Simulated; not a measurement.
# Sm3Pt3Mg3, PBE: a self-consistent calculation at fixed positions

Program: an electronic-structure code (development build), plane waves with its own PAW datasets. The cell matches entry 7222779 of the Crystallography Open Database, at 1.028 times its volume per atom.

## Input

Lengths are in Å, energies in eV and positions fractional. Keys for the starting density, mixing and convergence are left out.

```yaml
crystal:
  lattice:
    - [3.753964, 6.502053, 0.0]
    - [-3.753964, 6.502053, 0.0]
    - [0.0, 0.0, 4.135971]
  atoms:
    - { symbol: Sm, position: [0.4124, 0.5876, 0.0] }
    - { symbol: Sm, position: [0.5876, 0.0, 0.0] }
    - { symbol: Sm, position: [0.0, 0.4124, 0.0] }
    - { symbol: Pt, position: [0.0, 0.0, 0.0] }
    - { symbol: Mg, position: [0.7571, 0.2429, 0.5] }
    - { symbol: Mg, position: [0.2429, 0.0, 0.5] }
    - { symbol: Mg, position: [0.0, 0.7571, 0.5] }
    - { symbol: Pt, position: [0.3333, 0.3334, 0.5] }
    - { symbol: Pt, position: [0.6667, 0.6666, 0.5] }
kpoints:
  mp_grid: { grid: [3, 3, 4], shift: [0.0, 0.0, 0.5] }
magnetization:
  spin_polarized: false
scf:
  occupations: { method: fermi_dirac }
  lower_state_search: "off"
hamiltonian:
  pseudopotentials: { kind: paw }
  xc: pbe
basis:
  ecutwfc: 420
```

## Result

- Free energy: -68068.7652 eV per cell, -7563.1961 eV per atom (its zero depends on the PAW datasets)
- Energy extrapolated to zero smearing: -68067.5403 eV per cell
- Valence electrons: 132
- k-points at the start of the run: 8
- Spin: not polarised

Electrons near each atom are the smooth valence density's integral over a sphere (radii in Å: Sm 1.40, Pt 1.40, Mg 1.40). The spheres may overlap, only waves up to 11 Å⁻¹ are summed, and the values aren't ionic charges.

| Atom | Electrons |
|---|---|
| Sm 1 | 13.70 |
| Sm 2 | 13.70 |
| Sm 3 | 13.70 |
| Pt 4 | 17.03 |
| Mg 5 | 9.07 |
| Mg 6 | 9.07 |
| Mg 7 | 9.07 |
| Pt 8 | 16.97 |
| Pt 9 | 16.97 |

Long-wave Fourier components of the smooth valence density, as its integral over the cell times exp(-iG·r), in electrons:

| h k l | d, Å | Re | Im |
|---|---|---|---|
| 0 1 0 | 6.502 | 0.26 | 0.00 |
| 1 0 0 | 6.502 | 0.28 | 0.00 |
| 1 1 0 | 6.502 | 0.28 | 0.00 |
| 0 0 1 | 4.136 | -4.50 | 0.00 |
| 1 2 0 | 3.754 | 18.8 | 5.36 |
| 1 -1 0 | 3.754 | 18.8 | 5.36 |
| 2 1 0 | 3.754 | 18.8 | -5.36 |
| 0 1 1 | 3.490 | 9.53 | 0.00 |
| 0 1 -1 | 3.490 | 9.53 | 0.00 |
| 1 0 1 | 3.490 | 9.51 | 0.00 |
| 1 0 -1 | 3.490 | 9.51 | 0.00 |
| 1 1 1 | 3.490 | 9.51 | 0.00 |
| 1 1 -1 | 3.490 | 9.51 | 0.00 |
| 0 2 0 | 3.251 | 10.5 | 0.00 |

This state isn't known to be the ground state.
